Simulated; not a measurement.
# Tm2As2, a composed functional: a self-consistent calculation at fixed positions

Program: an electronic-structure code (development build), plane waves with its own PAW datasets. The cell is strained, with displaced atoms. It was generated, and needn't be a real material.

## Input

Lengths are in Å, energies in eV and positions fractional. Keys for the starting density, mixing and convergence are left out.

```yaml
crystal:
  lattice:
    - [-2.748354, 5.661122, 2.882518]
    - [2.8175, 0.013156, 2.925353]
    - [2.87582, 2.916876, -0.045165]
  atoms:
    - { symbol: Tm, position: [0.004579, 0.998797, 0.999464] }
    - { symbol: Tm, position: [0.505591, 0.497979, 0.019003] }
    - { symbol: As, position: [0.247236, 0.744707, 0.489307] }
    - { symbol: As, position: [0.744265, 0.276572, 0.502137] }
kpoints:
  mp_grid: { grid: [3, 5, 5], shift: [0.0, 0.0, 0.5] }
magnetization:
  spin_polarized: false
scf:
  occupations: { method: fermi_dirac }
  lower_state_search: "off"
hamiltonian:
  pseudopotentials: { kind: paw }
  xc: { exchange: b88, correlation: none }
basis:
  ecutwfc: 420
```

## Result

- Free energy: -35317.0165 eV per cell, -8829.2541 eV per atom (its zero depends on the PAW datasets)
- Energy extrapolated to zero smearing: -35316.6480 eV per cell
- Valence electrons: 76
- k-points at the start of the run: 38
- Spin: not polarised

Electrons near each atom are the smooth valence density's integral over a sphere (radii in Å: Tm 1.40, As 1.40). The spheres may overlap, only waves up to 11 Å⁻¹ are summed, and the values aren't ionic charges.

| Atom | Electrons |
|---|---|
| Tm 1 | 20.85 |
| Tm 2 | 20.88 |
| As 3 | 14.25 |
| As 4 | 14.25 |

Long-wave Fourier components of the smooth valence density, as its integral over the cell times exp(-iG·r), in electrons:

| h k l | d, Å | Re | Im |
|---|---|---|---|
| 1 0 0 | 6.540 | -0.26 | 0.12 |
| 0 1 0 | 3.525 | -2.25 | 0.06 |
| 1 0 1 | 3.518 | -0.50 | 2.17 |
| 0 1 1 | 3.443 | 3.20 | 1.87 |
| 0 0 1 | 3.394 | 11.6 | -2.54 |
| 1 1 1 | 3.325 | 11.6 | -2.37 |
| 1 -1 0 | 3.302 | 11.8 | -3.41 |
| 2 0 0 | 3.270 | 11.5 | -3.26 |
| 1 1 0 | 2.937 | 51.0 | -1.48 |
| 2 0 1 | 2.869 | 49.9 | -2.12 |
| 1 -1 -1 | 2.828 | 49.5 | 1.77 |
| 1 0 -1 | 2.676 | 0.97 | -1.71 |
| 2 1 1 | 2.642 | -2.04 | 1.86 |
| 2 -1 0 | 2.584 | 2.16 | 0.51 |

This state isn't known to be the ground state.
